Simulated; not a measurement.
# O2La2Br2Si2Se2Zr2, a composed functional: a self-consistent calculation at fixed positions

Program: an electronic-structure code (development build), plane waves with its own PAW datasets. The cell is a stack of two films. It was generated, and needn't be a real material.

## Input

Lengths are in Å, energies in eV and positions fractional. Keys for the starting density, mixing and convergence are left out.

```yaml
crystal:
  lattice:
    - [3.848197, 0.198085, 0.005641]
    - [-0.400903, -7.898104, 0.061225]
    - [0.012544, -0.067266, 8.215776]
  atoms:
    - { symbol: O, position: [0.371242, 0.571359, 0.123556] }
    - { symbol: O, position: [0.873966, 0.564457, 0.358121] }
    - { symbol: La, position: [0.366836, 0.401014, 0.363523] }
    - { symbol: La, position: [0.857636, 0.730772, 0.122111] }
    - { symbol: Br, position: [0.354495, 0.929705, 0.361881] }
    - { symbol: Br, position: [0.868974, 0.193303, 0.118543] }
    - { symbol: Si, position: [0.93833, 0.807882, 0.839815] }
    - { symbol: Si, position: [0.442401, 0.8054, 0.633181] }
    - { symbol: Se, position: [0.428036, 0.427329, 0.843028] }
    - { symbol: Se, position: [0.940727, 0.181821, 0.629696] }
    - { symbol: Zr, position: [0.442511, 0.067444, 0.841178] }
    - { symbol: Zr, position: [0.942584, 0.548622, 0.636828] }
kpoints:
  mp_grid: { grid: [5, 3, 3], shift: [0.0, 0.0, 0.5] }
magnetization:
  spin_polarized: false
scf:
  occupations: { method: fermi_dirac, width: 0.0558 }
  lower_state_search: "off"
hamiltonian:
  pseudopotentials: { kind: paw }
  xc: { exchange: b88, correlation: pbe }
basis:
  ecutwfc: 420
```

## Result

- Free energy: -39920.3190 eV per cell, -3326.6933 eV per atom (its zero depends on the PAW datasets)
- Energy extrapolated to zero smearing: -39920.2839 eV per cell
- Valence electrons: 112
- k-points at the start of the run: 23
- Spin: not polarised

Electrons near each atom are the smooth valence density's integral over a sphere (radii in Å: O 0.95, La 1.40, Br 1.40, Si 1.40, Se 1.40, Zr 1.40). The spheres may overlap, only waves up to 11 Å⁻¹ are summed, and the values aren't ionic charges.

| Atom | Electrons |
|---|---|
| O 1 | 5.69 |
| O 2 | 5.72 |
| La 3 | 8.37 |
| La 4 | 8.54 |
| Br 5 | 6.15 |
| Br 6 | 6.10 |
| Si 7 | 3.68 |
| Si 8 | 3.39 |
| Se 9 | 15.02 |
| Se 10 | 15.10 |
| Zr 11 | 10.00 |
| Zr 12 | 10.15 |

Long-wave Fourier components of the smooth valence density, as its integral over the cell times exp(-iG·r), in electrons:

| h k l | d, Å | Re | Im |
|---|---|---|---|
| 0 0 1 | 8.215 | -1.95 | 15.0 |
| 0 1 0 | 7.866 | -16.8 | -9.61 |
| 0 1 1 | 5.728 | 16.0 | 8.59 |
| 0 1 -1 | 5.636 | -14.5 | 1.25 |
| 0 0 2 | 4.107 | -13.5 | -2.09 |
| 0 2 0 | 3.933 | 10.3 | -10.3 |
| 1 0 0 | 3.833 | 0.62 | -0.94 |
| 0 1 2 | 3.665 | 5.17 | -1.28 |
| 0 1 -2 | 3.617 | 0.90 | 6.27 |
| 1 -1 0 | 3.593 | 5.72 | 1.83 |
| 0 2 1 | 3.570 | 2.26 | 7.35 |
| 0 2 -1 | 3.525 | -2.20 | -1.01 |
| 1 0 1 | 3.479 | -15.2 | -4.82 |
| 1 0 -1 | 3.468 | -17.3 | -2.47 |

This state isn't known to be the ground state.
